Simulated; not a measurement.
# Bi3Pr, PBE: a self-consistent calculation at fixed positions

Program: an electronic-structure code (development build), plane waves with its own PAW datasets. The cell is a known structure type with other elements put in, then strained and with its atoms displaced. It was generated, and needn't be a real material.

## Input

Lengths are in Å, energies in eV and positions fractional. Keys for the starting density, mixing and convergence are left out.

```yaml
crystal:
  lattice:
    - [4.916719, -0.004079, -0.009514]
    - [-0.004079, 4.900536, -0.015573]
    - [-0.009514, -0.015573, 4.992573]
  atoms:
    - { symbol: Bi, position: [0.910041, 0.50481, 0.416454] }
    - { symbol: Bi, position: [0.554869, 0.926222, 0.558362] }
    - { symbol: Bi, position: [0.482521, 0.480868, 0.060204] }
    - { symbol: Pr, position: [0.983747, 0.921076, 0.951245] }
kpoints:
  mp_grid: { grid: [4, 4, 4], shift: [0.5, 0.0, 0.0] }
magnetization:
  spin_polarized: true
scf:
  occupations: { method: fermi_dirac, width: 0.0203 }
hamiltonian:
  pseudopotentials: { kind: paw }
  xc: pbe
basis:
  ecutwfc: 420
```

## Result

- Free energy: -44123.8947 eV per cell, -11030.9737 eV per atom (its zero depends on the PAW datasets)
- Energy extrapolated to zero smearing: -44123.8890 eV per cell
- Valence electrons: 58
- k-points at the start of the run: 32
- Spin: collinear
- Total spin moment of the cell: about 2.6 μB

Electrons near each atom are the smooth valence density's integral over a sphere (radii in Å: Bi 1.40, Pr 1.40). The spheres may overlap, only waves up to 11 Å⁻¹ are summed, and the values aren't ionic charges. The spin moments are the program's own, from other spheres that don't overlap.

| Atom | Electrons | Spin moment, μB |
|---|---|---|
| Bi 1 | 13.03 | 0.02 |
| Bi 2 | 12.99 | 0.02 |
| Bi 3 | 12.96 | 0.01 |
| Pr 4 | 10.56 | 2.25 |

Long-wave Fourier components of the smooth valence density, as its integral over the cell times exp(-iG·r), in electrons:

| h k l | d, Å | Re | Im |
|---|---|---|---|
| 0 0 1 | 4.992 | -1.28 | -3.11 |
| 1 0 0 | 4.917 | -3.47 | 9.74 |
| 0 1 0 | 4.901 | -4.59 | 8.50 |
| 1 0 -1 | 3.510 | -1.38 | -5.82 |
| 0 1 -1 | 3.508 | 0.21 | -14.7 |
| 1 0 1 | 3.496 | -0.02 | -8.92 |
| 0 1 1 | 3.486 | -5.21 | 10.8 |
| 1 -1 0 | 3.474 | 1.45 | -1.23 |
| 1 1 0 | 3.468 | -2.49 | 0.26 |
| 1 1 -1 | 2.858 | 25.2 | 9.39 |
| 1 -1 1 | 2.854 | 18.2 | -3.42 |
| 1 -1 -1 | 2.849 | 25.2 | -3.41 |
| 1 1 1 | 2.839 | 21.3 | 7.70 |
| 0 0 2 | 2.496 | 15.8 | -0.67 |

This state isn't known to be the ground state. An open f shell has many self-consistent states, and a run often ends in a higher one.
